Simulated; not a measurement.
# La12O12Te6, a composed functional: a self-consistent calculation at fixed positions

Program: an electronic-structure code (development build), plane waves with its own PAW datasets. The cell is a slab in vacuum. It was generated, and needn't be a real material.

## Input

Lengths are in Å, energies in eV and positions fractional. Keys for the starting density, mixing and convergence are left out.

```yaml
crystal:
  lattice:
    - [6.992499, 0.0, 0.0]
    - [1.123322, 3.941238, 0.0]
    - [0.0, 0.0, 31.996306]
  atoms:
    - { symbol: La, position: [0.449235, 0.285365, 0.103866] }
    - { symbol: La, position: [0.63632, 0.152477, 0.222981] }
    - { symbol: La, position: [0.813033, 0.027724, 0.34451] }
    - { symbol: La, position: [0.001341, 0.956066, 0.463912] }
    - { symbol: La, position: [0.185914, 0.851724, 0.589146] }
    - { symbol: La, position: [0.358434, 0.783045, 0.70895] }
    - { symbol: La, position: [0.72609, 0.618093, 0.015952] }
    - { symbol: La, position: [0.890646, 0.547535, 0.142642] }
    - { symbol: La, position: [0.055315, 0.485455, 0.265637] }
    - { symbol: La, position: [0.256033, 0.363195, 0.380491] }
    - { symbol: La, position: [0.439183, 0.238295, 0.50569] }
    - { symbol: La, position: [0.631474, 0.158023, 0.623292] }
    - { symbol: O, position: [0.633405, 0.685682, 0.088484] }
    - { symbol: O, position: [0.811696, 0.563791, 0.211936] }
    - { symbol: O, position: [0.994736, 0.473932, 0.334061] }
    - { symbol: O, position: [0.178511, 0.378118, 0.460457] }
    - { symbol: O, position: [0.35941, 0.289081, 0.578408] }
    - { symbol: O, position: [0.548923, 0.163668, 0.698454] }
    - { symbol: O, position: [0.551592, 0.210048, 0.031198] }
    - { symbol: O, position: [0.72261, 0.158356, 0.15521] }
    - { symbol: O, position: [0.901773, 0.035504, 0.272807] }
    - { symbol: O, position: [0.072562, 0.926911, 0.394343] }
    - { symbol: O, position: [0.278275, 0.811796, 0.515273] }
    - { symbol: O, position: [0.442829, 0.749731, 0.63905] }
    - { symbol: Te, position: [0.076686, 0.942329, 0.061543] }
    - { symbol: Te, position: [0.24351, 0.886207, 0.186763] }
    - { symbol: Te, position: [0.457609, 0.723457, 0.306311] }
    - { symbol: Te, position: [0.645858, 0.662732, 0.426722] }
    - { symbol: Te, position: [0.813522, 0.541825, 0.545976] }
    - { symbol: Te, position: [0.997488, 0.457787, 0.673184] }
kpoints:
  mp_grid: { grid: [3, 5, 1], shift: [0.0, 0.5, 0.0] }
magnetization:
  spin_polarized: false
scf:
  occupations: { method: fermi_dirac }
  lower_state_search: "off"
hamiltonian:
  pseudopotentials: { kind: paw }
  xc: { exchange: { pbe: 0.18, rpbe: 0.82 }, correlation: pbesol }
basis:
  ecutwfc: 420
```

## Result

- Free energy: -124106.7889 eV per cell, -4136.8930 eV per atom (its zero depends on the PAW datasets)
- Energy extrapolated to zero smearing: -124106.7719 eV per cell
- Valence electrons: 300
- k-points at the start of the run: 8
- Spin: not polarised

Electrons near each atom are the smooth valence density's integral over a sphere (radii in Å: La 1.40, O 0.95, Te 1.40). The spheres may overlap, only waves up to 11 Å⁻¹ are summed, and the values aren't ionic charges.

| Atom | Electrons |
|---|---|
| La 1 | 8.20 |
| La 2 | 8.32 |
| La 3 | 8.31 |
| La 4 | 8.31 |
| La 5 | 8.27 |
| La 6 | 8.24 |
| La 7 | 8.19 |
| La 8 | 8.33 |
| La 9 | 8.42 |
| La 10 | 8.25 |
| La 11 | 8.35 |
| La 12 | 8.23 |
| O 13 | 5.67 |
| O 14 | 5.74 |
| O 15 | 5.77 |
| O 16 | 5.71 |
| O 17 | 5.73 |
| O 18 | 5.59 |
| O 19 | 5.60 |
| O 20 | 5.74 |
| O 21 | 5.75 |
| O 22 | 5.73 |
| O 23 | 5.71 |
| O 24 | 5.70 |
| Te 25 | 14.19 |
| Te 26 | 14.25 |
| Te 27 | 14.27 |
| Te 28 | 14.26 |
| Te 29 | 14.26 |
| Te 30 | 14.17 |

Long-wave Fourier components of the smooth valence density, as its integral over the cell times exp(-iG·r), in electrons:

| h k l | d, Å | Re | Im |
|---|---|---|---|
| 0 0 1 | 31.996 | -65.5 | -74.1 |
| 0 0 2 | 15.998 | 6.98 | -62.2 |
| 0 0 3 | 10.665 | 20.8 | -12.6 |
| 0 0 4 | 7.999 | -5.10 | -1.42 |
| 1 0 0 | 6.725 | 0.51 | 5.19 |
| 1 0 1 | 6.581 | 10.1 | 1.50 |
| 1 0 -1 | 6.581 | -13.0 | 25.6 |
| 0 0 5 | 6.399 | -11.8 | -19.8 |
| 1 0 2 | 6.199 | -2.11 | 10.8 |
| 1 0 -2 | 6.199 | -3.21 | -4.62 |
| 1 0 3 | 5.688 | -4.10 | 2.84 |
| 1 0 -3 | 5.688 | 0.04 | 3.15 |
| 0 0 6 | 5.333 | 11.5 | -24.3 |
| 1 0 4 | 5.147 | 1.33 | 4.57 |

This state isn't known to be the ground state.
